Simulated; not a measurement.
# Ca4Ga4Sn4, BLYP: a self-consistent calculation at fixed positions

Program: an electronic-structure code (development build), plane waves with its own PAW datasets. The cell is a known structure type with other elements put in, at an estimated volume. It was generated, and needn't be a real material.

## Input

Lengths are in Å, energies in eV and positions fractional. Keys for the starting density, mixing and convergence are left out.

```yaml
crystal:
  lattice:
    - [4.396906, 0.0, 0.0]
    - [-2.198453, 3.807835, 0.0]
    - [0.0, 0.0, 18.019508]
  atoms:
    - { symbol: Ca, position: [0.0, 0.0, 0.25] }
    - { symbol: Ca, position: [0.0, 0.0, 0.75] }
    - { symbol: Ga, position: [0.3333, 0.6667, 0.1467] }
    - { symbol: Ga, position: [0.6666, 0.3333, 0.6467] }
    - { symbol: Ga, position: [0.3333, 0.6667, 0.3533] }
    - { symbol: Ga, position: [0.6667, 0.3334, 0.8533] }
    - { symbol: Sn, position: [0.3333, 0.6667, 0.6145] }
    - { symbol: Sn, position: [0.6666, 0.3333, 0.1145] }
    - { symbol: Sn, position: [0.3333, 0.6667, 0.8855] }
    - { symbol: Sn, position: [0.6667, 0.3334, 0.3855] }
    - { symbol: Ca, position: [0.0, 0.0, 0.0] }
    - { symbol: Ca, position: [0.0, 0.0, 0.5] }
kpoints:
  mp_grid: { grid: [5, 5, 1], shift: [0.0, 0.0, 0.5] }
magnetization:
  spin_polarized: false
scf:
  occupations: { method: fermi_dirac }
  lower_state_search: "off"
hamiltonian:
  pseudopotentials: { kind: paw }
  xc: blyp
basis:
  ecutwfc: 420
```

## Result

- Free energy: -46629.1975 eV per cell, -3885.7665 eV per atom (its zero depends on the PAW datasets)
- Energy extrapolated to zero smearing: -46629.1051 eV per cell
- Valence electrons: 148
- k-points at the start of the run: 9
- Spin: not polarised

Electrons near each atom are the smooth valence density's integral over a sphere (radii in Å: Ca 1.40, Ga 1.40, Sn 1.40). The spheres may overlap, only waves up to 11 Å⁻¹ are summed, and the values aren't ionic charges.

| Atom | Electrons |
|---|---|
| Ca 1 | 8.49 |
| Ca 2 | 8.49 |
| Ga 3 | 12.19 |
| Ga 4 | 12.19 |
| Ga 5 | 12.19 |
| Ga 6 | 12.19 |
| Sn 7 | 12.53 |
| Sn 8 | 12.53 |
| Sn 9 | 12.53 |
| Sn 10 | 12.53 |
| Ca 11 | 8.43 |
| Ca 12 | 8.43 |

Long-wave Fourier components of the smooth valence density, as its integral over the cell times exp(-iG·r), in electrons:

| h k l | d, Å | Re | Im |
|---|---|---|---|
| 0 0 2 | 9.010 | -6.50 | 0.00 |
| 0 0 4 | 4.505 | -49.1 | 0.00 |
| 1 0 0 | 3.808 | -13.7 | -0.01 |
| 0 1 0 | 3.808 | -13.7 | 0.01 |
| 1 -1 0 | 3.808 | -13.7 | -0.01 |
| 1 0 1 | 3.726 | -5.95 | 0.00 |
| 1 0 -1 | 3.726 | 5.95 | 0.00 |
| 0 1 1 | 3.726 | 5.95 | 0.00 |
| 0 1 -1 | 3.726 | -5.95 | 0.00 |
| 1 -1 1 | 3.726 | 5.95 | 0.00 |
| 1 -1 -1 | 3.726 | -5.95 | 0.00 |
| 1 0 2 | 3.507 | 2.84 | 0.01 |
| 1 0 -2 | 3.507 | 2.85 | -0.01 |
| 0 1 2 | 3.507 | 2.84 | -0.01 |

This state isn't known to be the ground state.
